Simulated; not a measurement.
# TmPd3, r2SCAN: a self-consistent calculation at fixed positions

Program: an electronic-structure code (development build), plane waves with its own PAW datasets. The cell is a known structure type with other elements put in, then strained and with its atoms displaced. It was generated, and needn't be a real material.

## Input

Lengths are in Å, energies in eV and positions fractional. Keys for the starting density, mixing and convergence are left out.

```yaml
crystal:
  lattice:
    - [3.983141, 0.026142, -0.00389]
    - [0.026142, 4.081736, 0.03334]
    - [-0.00389, 0.03334, 3.989458]
  atoms:
    - { symbol: Tm, position: [0.024443, 0.951358, 0.000967] }
    - { symbol: Pd, position: [0.051965, 0.560313, 0.505052] }
    - { symbol: Pd, position: [0.494078, 0.935436, 0.466699] }
    - { symbol: Pd, position: [0.562439, 0.455487, 0.034085] }
kpoints:
  mp_grid: { grid: [5, 5, 5], shift: [0.0, 0.5, 0.5] }
magnetization:
  spin_polarized: false
scf:
  occupations: { method: cold, width: 0.1011 }
  lower_state_search: standard
hamiltonian:
  pseudopotentials: { kind: paw }
  xc: r2scan
basis:
  ecutwfc: 500
```

## Result

- Free energy: -33880.4410 eV per cell, -8470.1102 eV per atom (its zero depends on the PAW datasets)
- Energy extrapolated to zero smearing: -33880.4351 eV per cell
- Valence electrons: 77
- k-points at the start of the run: 63
- Spin: not polarised

Electrons near each atom are the smooth valence density's integral over a sphere (radii in Å: Tm 1.40, Pd 1.40). The spheres may overlap, only waves up to 11 Å⁻¹ are summed, and the values aren't ionic charges.

| Atom | Electrons |
|---|---|
| Tm 1 | 21.20 |
| Pd 2 | 17.69 |
| Pd 3 | 17.63 |
| Pd 4 | 17.47 |

Long-wave Fourier components of the smooth valence density, as its integral over the cell times exp(-iG·r), in electrons:

| h k l | d, Å | Re | Im |
|---|---|---|---|
| 0 1 0 | 4.081 | 3.69 | 12.4 |
| 0 0 1 | 3.989 | 4.12 | -5.55 |
| 1 0 0 | 3.983 | 4.24 | -2.41 |
| 0 1 1 | 2.877 | 4.54 | -7.25 |
| 1 1 0 | 2.869 | 7.62 | 3.56 |
| 1 -1 0 | 2.832 | 0.85 | -10.3 |
| 0 1 -1 | 2.829 | 4.21 | -6.56 |
| 1 0 -1 | 2.821 | 4.40 | 1.08 |
| 1 0 1 | 2.816 | 6.22 | 10.5 |
| 1 1 1 | 2.340 | 35.9 | -1.62 |
| 1 -1 -1 | 2.324 | 36.7 | -14.0 |
| 1 1 -1 | 2.318 | 37.9 | -0.59 |
| 1 -1 1 | 2.295 | 35.1 | -14.0 |
| 0 2 0 | 2.041 | 26.9 | 11.1 |

This state isn't known to be the ground state.
